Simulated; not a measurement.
# Si2Pt2La, PBE: a self-consistent calculation at fixed positions

Program: an electronic-structure code (development build), plane waves with its own PAW datasets. The cell matches entry 1538217 of the Crystallography Open Database, at 1.023 times its volume per atom.

## Input

Lengths are in Å, energies in eV and positions fractional. Keys for the starting density, mixing and convergence are left out.

```yaml
crystal:
  lattice:
    - [0.0, 4.320207, 0.0]
    - [4.320207, 0.0, 0.0]
    - [2.160104, 2.160104, -4.952049]
  atoms:
    - { symbol: Si, position: [0.375, 0.375, 0.25] }
    - { symbol: Si, position: [0.625, 0.625, 0.75] }
    - { symbol: Pt, position: [0.75, 0.25, 0.5] }
    - { symbol: Pt, position: [0.25, 0.75, 0.5] }
    - { symbol: La, position: [0.0, 0.0, 0.0] }
kpoints:
  mp_grid: { grid: [5, 5, 4], shift: [0.0, 0.0, 0.0] }
magnetization:
  spin_polarized: false
scf:
  occupations: { method: gaussian, width: 0.168 }
  lower_state_search: "off"
hamiltonian:
  pseudopotentials: { kind: paw }
  xc: pbe
basis:
  ecutwfc: 420
```

## Result

- Free energy: -32572.8589 eV per cell, -6514.5718 eV per atom (its zero depends on the PAW datasets)
- Energy extrapolated to zero smearing: -32572.8407 eV per cell
- Valence electrons: 55
- k-points at the start of the run: 33
- Spin: not polarised

Electrons near each atom are the smooth valence density's integral over a sphere (radii in Å: Si 1.40, Pt 1.40, La 1.40). The spheres may overlap, only waves up to 11 Å⁻¹ are summed, and the values aren't ionic charges.

| Atom | Electrons |
|---|---|
| Si 1 | 3.66 |
| Si 2 | 3.66 |
| Pt 3 | 17.16 |
| Pt 4 | 17.16 |
| La 5 | 8.22 |

Long-wave Fourier components of the smooth valence density, as its integral over the cell times exp(-iG·r), in electrons:

| h k l | d, Å | Re | Im |
|---|---|---|---|
| 0 0 1 | 4.952 | -22.3 | 0.00 |
| 0 1 0 | 3.960 | 3.17 | 0.00 |
| 1 0 0 | 3.960 | 3.17 | 0.00 |
| 0 1 1 | 3.960 | 3.16 | 0.00 |
| 1 0 1 | 3.960 | 3.16 | 0.00 |
| 1 1 1 | 3.055 | -15.8 | 0.00 |
| 1 -1 0 | 3.055 | -15.8 | 0.00 |
| 0 1 -1 | 2.623 | 3.96 | 0.00 |
| 1 0 -1 | 2.623 | 3.96 | 0.00 |
| 0 1 2 | 2.623 | 3.96 | 0.00 |
| 1 0 2 | 2.623 | 3.96 | 0.00 |
| 1 1 0 | 2.600 | 21.7 | 0.00 |
| 1 -1 1 | 2.600 | 21.7 | 0.00 |
| 1 -1 -1 | 2.600 | 21.7 | 0.00 |

This state isn't known to be the ground state.
